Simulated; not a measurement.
# S2Au3Cs, PBE: a self-consistent calculation at fixed positions

Program: an electronic-structure code (development build), plane waves with its own PAW datasets. The cell is strained, with displaced atoms. It was generated, and needn't be a real material.

## Input

Lengths are in Å, energies in eV and positions fractional. Keys for the starting density, mixing and convergence are left out.

```yaml
crystal:
  lattice:
    - [6.004815, 0.161464, -0.036847]
    - [-2.862575, 5.096686, 0.15335]
    - [-0.03023, 0.12782, 5.153432]
  atoms:
    - { symbol: S, position: [0.667391, 0.333916, 0.289611] }
    - { symbol: S, position: [0.328062, 0.667854, 0.703449] }
    - { symbol: Au, position: [0.503834, 0.999458, 6.4e-05] }
    - { symbol: Au, position: [0.994839, 0.494516, 0.99101] }
    - { symbol: Au, position: [0.508753, 0.504428, 6.1e-05] }
    - { symbol: Cs, position: [0.001849, 0.005783, 0.49726] }
kpoints:
  mp_grid: { grid: [4, 4, 4], shift: [0.0, 0.0, 0.0] }
magnetization:
  spin_polarized: false
scf:
  occupations: { method: fermi_dirac }
  lower_state_search: "off"
hamiltonian:
  pseudopotentials: { kind: paw }
  xc: pbe
basis:
  ecutwfc: 420
```

## Result

- Free energy: -46925.4416 eV per cell, -7820.9069 eV per atom (its zero depends on the PAW datasets)
- Energy extrapolated to zero smearing: -46925.4415 eV per cell
- Valence electrons: 78
- k-points at the start of the run: 36
- Spin: not polarised

Electrons near each atom are the smooth valence density's integral over a sphere (radii in Å: S 1.32, Au 1.40, Cs 1.40). The spheres may overlap, only waves up to 11 Å⁻¹ are summed, and the values aren't ionic charges.

| Atom | Electrons |
|---|---|
| S 1 | 5.68 |
| S 2 | 5.60 |
| Au 3 | 17.94 |
| Au 4 | 18.01 |
| Au 5 | 18.12 |
| Cs 6 | 6.69 |

Long-wave Fourier components of the smooth valence density, as the integral over the cell of the density times exp(-iG·r), in electrons:

| h k l | d, Å | Re | Im |
|---|---|---|---|
| 1 0 0 | 5.314 | -14.5 | 1.66 |
| 0 1 0 | 5.167 | -14.6 | -0.24 |
| 0 0 1 | 5.148 | 39.4 | 0.73 |
| 1 -1 0 | 5.069 | -14.7 | 0.09 |
| 0 1 1 | 3.744 | -22.8 | -0.82 |
| 1 0 1 | 3.724 | -11.2 | 2.55 |
| 1 -1 -1 | 3.681 | -11.2 | 0.76 |
| 1 0 -1 | 3.672 | -22.6 | 0.90 |
| 0 1 -1 | 3.557 | -10.9 | 0.75 |
| 1 -1 1 | 3.547 | -21.7 | -1.08 |
| 1 1 0 | 3.060 | -3.52 | -1.63 |
| 2 -1 0 | 2.999 | -3.58 | 0.22 |
| 1 -2 0 | 2.919 | -3.76 | 0.22 |
| 1 1 1 | 2.676 | -14.0 | -1.90 |

This state isn't known to be the ground state.
